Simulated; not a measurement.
# YO6Cs2Nb, PBE: a self-consistent calculation at fixed positions

Program: an electronic-structure code (development build), plane waves with its own PAW datasets. The cell is a known structure type with other elements put in, at an estimated volume. It was generated, and needn't be a real material.

## Input

Lengths are in Å, energies in eV and positions fractional. Keys for the starting density, mixing and convergence are left out.

```yaml
crystal:
  lattice:
    - [0.0, 4.340708, 4.340708]
    - [4.340708, 0.0, 4.340708]
    - [4.340708, 4.340708, 0.0]
  atoms:
    - { symbol: "Y", position: [0.0, 0.0, 0.0] }
    - { symbol: O, position: [0.7335, 0.2665, 0.2665] }
    - { symbol: O, position: [0.2665, 0.7335, 0.2665] }
    - { symbol: O, position: [0.2665, 0.7335, 0.7335] }
    - { symbol: O, position: [0.7335, 0.2665, 0.7335] }
    - { symbol: O, position: [0.2665, 0.2665, 0.7335] }
    - { symbol: O, position: [0.7335, 0.7335, 0.2665] }
    - { symbol: Cs, position: [0.25, 0.25, 0.25] }
    - { symbol: Cs, position: [0.75, 0.75, 0.75] }
    - { symbol: Nb, position: [0.5, 0.5, 0.5] }
kpoints:
  mp_grid: { grid: [4, 4, 4], shift: [0.0, 0.0, 0.0] }
magnetization:
  spin_polarized: false
scf:
  occupations: { method: gaussian, width: 0.0316 }
  lower_state_search: "off"
hamiltonian:
  pseudopotentials: { kind: paw }
  xc: pbe
basis:
  ecutwfc: 420
```

## Result

- Free energy: -23153.5764 eV per cell, -2315.3576 eV per atom (its zero depends on the PAW datasets)
- Energy extrapolated to zero smearing: -23153.5733 eV per cell
- Valence electrons: 78
- k-points at the start of the run: 8
- Spin: not polarised

Electrons near each atom are the smooth valence density's integral over a sphere (radii in Å: Y 1.40, O 0.95, Cs 1.40, Nb 1.40). The spheres may overlap, only waves up to 11 Å⁻¹ are summed, and the values aren't ionic charges.

| Atom | Electrons |
|---|---|
| Y 1 | 8.91 |
| O 2 | 5.60 |
| O 3 | 5.60 |
| O 4 | 5.60 |
| O 5 | 5.60 |
| O 6 | 5.60 |
| O 7 | 5.60 |
| Cs 8 | 6.76 |
| Cs 9 | 6.76 |
| Nb 10 | 11.75 |

Long-wave Fourier components of the smooth valence density, as its integral over the cell times exp(-iG·r), in electrons:

| h k l | d, Å | Re | Im |
|---|---|---|---|
| 0 0 1 | 5.012 | -5.22 | 0.00 |
| 0 1 0 | 5.012 | -5.22 | 0.00 |
| 1 0 0 | 5.012 | -5.22 | 0.00 |
| 1 1 1 | 5.012 | -5.22 | 0.00 |
| 0 1 1 | 4.341 | 16.7 | 0.00 |
| 1 0 1 | 4.341 | 16.7 | 0.00 |
| 1 1 0 | 4.341 | 16.7 | 0.00 |
| 0 1 -1 | 3.069 | 9.69 | 0.00 |
| 1 0 -1 | 3.069 | 9.69 | 0.00 |
| 1 1 2 | 3.069 | 9.69 | 0.00 |
| 1 2 1 | 3.069 | 9.69 | 0.00 |
| 1 -1 0 | 3.069 | 9.69 | 0.00 |
| 2 1 1 | 3.069 | 9.69 | 0.00 |
| 0 1 2 | 2.618 | -0.36 | 0.00 |

This state isn't known to be the ground state.
